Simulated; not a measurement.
# SmVGa3, PBE: a self-consistent calculation at fixed positions

Program: an electronic-structure code (development build), plane waves with its own PAW datasets. The cell is a known structure type with other elements put in, at an estimated volume. It was generated, and needn't be a real material.

## Input

Lengths are in Å, energies in eV and positions fractional. Keys for the starting density, mixing and convergence are left out.

```yaml
crystal:
  lattice:
    - [0.0, 4.21400577, 0.0]
    - [4.21400577, 0.0, 0.0]
    - [2.10700288, 2.10700288, -5.36743979]
  atoms:
    - { symbol: Sm, position: [0.1483, 0.1483, 0.7034], spin: 5.0 }
    - { symbol: V, position: [0.52047, 0.52047, 0.95906], spin: -2.0 }
    - { symbol: Ga, position: [0.89813, 0.39813, 0.20374] }
    - { symbol: Ga, position: [0.39813, 0.89813, 0.20374] }
    - { symbol: Ga, position: [0.74362, 0.74362, 0.51276] }
kpoints:
  mp_grid: { grid: [5, 5, 4], shift: [0.5, 0.5, 0.0] }
magnetization:
  spin_polarized: true
scf:
  occupations: { method: fermi_dirac, width: 0.0559 }
hamiltonian:
  pseudopotentials: { kind: paw }
  xc: pbe
basis:
  ecutwfc: 420
```

## Result

- Free energy: -22506.6603 eV per cell, -4501.3321 eV per atom (its zero depends on the PAW datasets)
- Energy extrapolated to zero smearing: -22506.6059 eV per cell
- Valence electrons: 68
- k-points at the start of the run: 51 (the crystal's symmetry wasn't imposed)
- Spin: collinear
- Total spin moment of the cell: about 3.7 μB

Electrons near each atom are the smooth valence density's integral over a sphere (radii in Å: Sm 1.40, V 1.40, Ga 1.40). The spheres may overlap, only waves up to 11 Å⁻¹ are summed, and the values aren't ionic charges. The spin moments are the program's own, from other spheres that don't overlap.

| Atom | Electrons | Spin moment, μB |
|---|---|---|
| Sm 1 | 13.73 | 5.53 |
| V 2 | 12.36 | -1.56 |
| Ga 3 | 12.21 | -0.01 |
| Ga 4 | 12.21 | -0.01 |
| Ga 5 | 12.32 | -0.03 |

Long-wave Fourier components of the smooth valence density, as its integral over the cell times exp(-iG·r), in electrons:

| h k l | d, Å | Re | Im |
|---|---|---|---|
| 0 0 1 | 5.367 | 2.25 | -5.79 |
| 0 1 0 | 3.923 | -3.78 | 2.88 |
| 1 0 0 | 3.923 | -3.78 | 2.88 |
| 0 1 1 | 3.923 | -3.78 | -2.88 |
| 1 0 1 | 3.923 | -3.78 | -2.88 |
| 1 1 1 | 2.980 | 7.85 | 0.00 |
| 1 -1 0 | 2.980 | 7.85 | 0.00 |
| 0 1 -1 | 2.728 | -13.5 | -8.33 |
| 1 0 -1 | 2.728 | -13.5 | -8.32 |
| 0 1 2 | 2.728 | -13.5 | 8.33 |
| 1 0 2 | 2.728 | -13.5 | 8.32 |
| 0 0 2 | 2.684 | -5.64 | -11.4 |
| 1 1 0 | 2.605 | -8.11 | -25.7 |
| 1 -1 1 | 2.605 | -8.11 | 25.7 |

This state isn't known to be the ground state. An open f shell has many self-consistent states, and a run often ends in a higher one.
